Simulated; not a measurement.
# Ni2Cl8O2, a composed functional +U: a self-consistent calculation at fixed positions

Program: an electronic-structure code (development build), plane waves with its own PAW datasets. The cell is a known structure type with other elements put in, at an estimated volume. It was generated, and needn't be a real material.

## Input

Lengths are in Å, energies in eV and positions fractional. Keys for the starting density, mixing and convergence are left out.

```yaml
crystal:
  lattice:
    - [6.22925222, 0.0, 0.0]
    - [-0.35453498, 7.19749105, 0.0]
    - [-2.07956413, -1.76177803, 6.56105129]
  atoms:
    - { symbol: Ni, position: [0.08, 0.267, 0.202] }
    - { symbol: Ni, position: [0.92, 0.733, 0.798] }
    - { symbol: Cl, position: [0.835, 0.108, 0.328] }
    - { symbol: Cl, position: [0.165, 0.892, 0.672] }
    - { symbol: Cl, position: [0.814, 0.137, 0.88] }
    - { symbol: Cl, position: [0.186, 0.863, 0.12] }
    - { symbol: Cl, position: [0.364, 0.277, 0.515] }
    - { symbol: Cl, position: [0.636, 0.723, 0.485] }
    - { symbol: Cl, position: [0.345, 0.313, 0.065] }
    - { symbol: Cl, position: [0.655, 0.687, 0.935] }
    - { symbol: O, position: [0.999, 0.488, 0.262] }
    - { symbol: O, position: [0.001, 0.512, 0.738] }
kpoints:
  mp_grid: { grid: [3, 3, 3], shift: [0.0, 0.5, 0.5] }
magnetization:
  spin_polarized: false
scf:
  occupations: { method: fermi_dirac, width: 0.0228 }
  lower_state_search: "off"
hamiltonian:
  pseudopotentials: { kind: paw }
  xc:
    exchange: { pbe: { weight: 1.0, kappa: 0.632, mu: 0.2077 } }
    correlation: lda
  hubbard:
    projectors: all-electron-ortho-atomic
    sites: [{ species: Ni, l: d, u_eff: 3.31 }]
basis:
  ecutwfc: 420
```

## Result

- Free energy: -21610.5775 eV per cell, -1800.8815 eV per atom (its zero depends on the PAW datasets)
- Energy extrapolated to zero smearing: -21610.5442 eV per cell
- Valence electrons: 104
- k-points at the start of the run: 14
- Spin: not polarised

Electrons near each atom are the smooth valence density's integral over a sphere (radii in Å: Ni 1.38, Cl 1.28, O 0.95). The spheres may overlap, only waves up to 11 Å⁻¹ are summed, and the values aren't ionic charges.

| Atom | Electrons |
|---|---|
| Ni 1 | 18.09 |
| Ni 2 | 18.09 |
| Cl 3 | 5.99 |
| Cl 4 | 5.99 |
| Cl 5 | 6.03 |
| Cl 6 | 6.03 |
| Cl 7 | 5.98 |
| Cl 8 | 5.98 |
| Cl 9 | 6.05 |
| Cl 10 | 6.05 |
| O 11 | 5.37 |
| O 12 | 5.37 |

Eigenvalues of the Hubbard occupation matrices (for one spin):

- Ni 1 3d: 0.61 0.68 0.94 0.96 0.99
- Ni 2 3d: 0.61 0.68 0.94 0.96 0.99

Long-wave Fourier components of the smooth valence density, as its integral over the cell times exp(-iG·r), in electrons:

| h k l | d, Å | Re | Im |
|---|---|---|---|
| 0 1 0 | 6.951 | -4.24 | 0.00 |
| 0 0 1 | 6.561 | 11.1 | 0.00 |
| 1 0 0 | 5.909 | 36.1 | 0.00 |
| 0 1 -1 | 5.543 | 34.0 | 0.00 |
| 1 0 -1 | 5.291 | 25.5 | 0.00 |
| 1 -1 0 | 4.812 | 14.7 | 0.00 |
| 1 1 -1 | 4.420 | 20.4 | 0.00 |
| 0 1 1 | 4.253 | -33.5 | 0.00 |
| 1 1 0 | 4.245 | -20.6 | 0.00 |
| 1 -1 -1 | 4.028 | -26.9 | 0.00 |
| 1 0 1 | 3.834 | -5.95 | 0.00 |
| 1 -1 1 | 3.748 | 30.5 | 0.00 |
| 0 2 0 | 3.476 | -31.5 | 0.00 |
| 0 2 -1 | 3.466 | -15.9 | 0.00 |

This state isn't known to be the ground state.
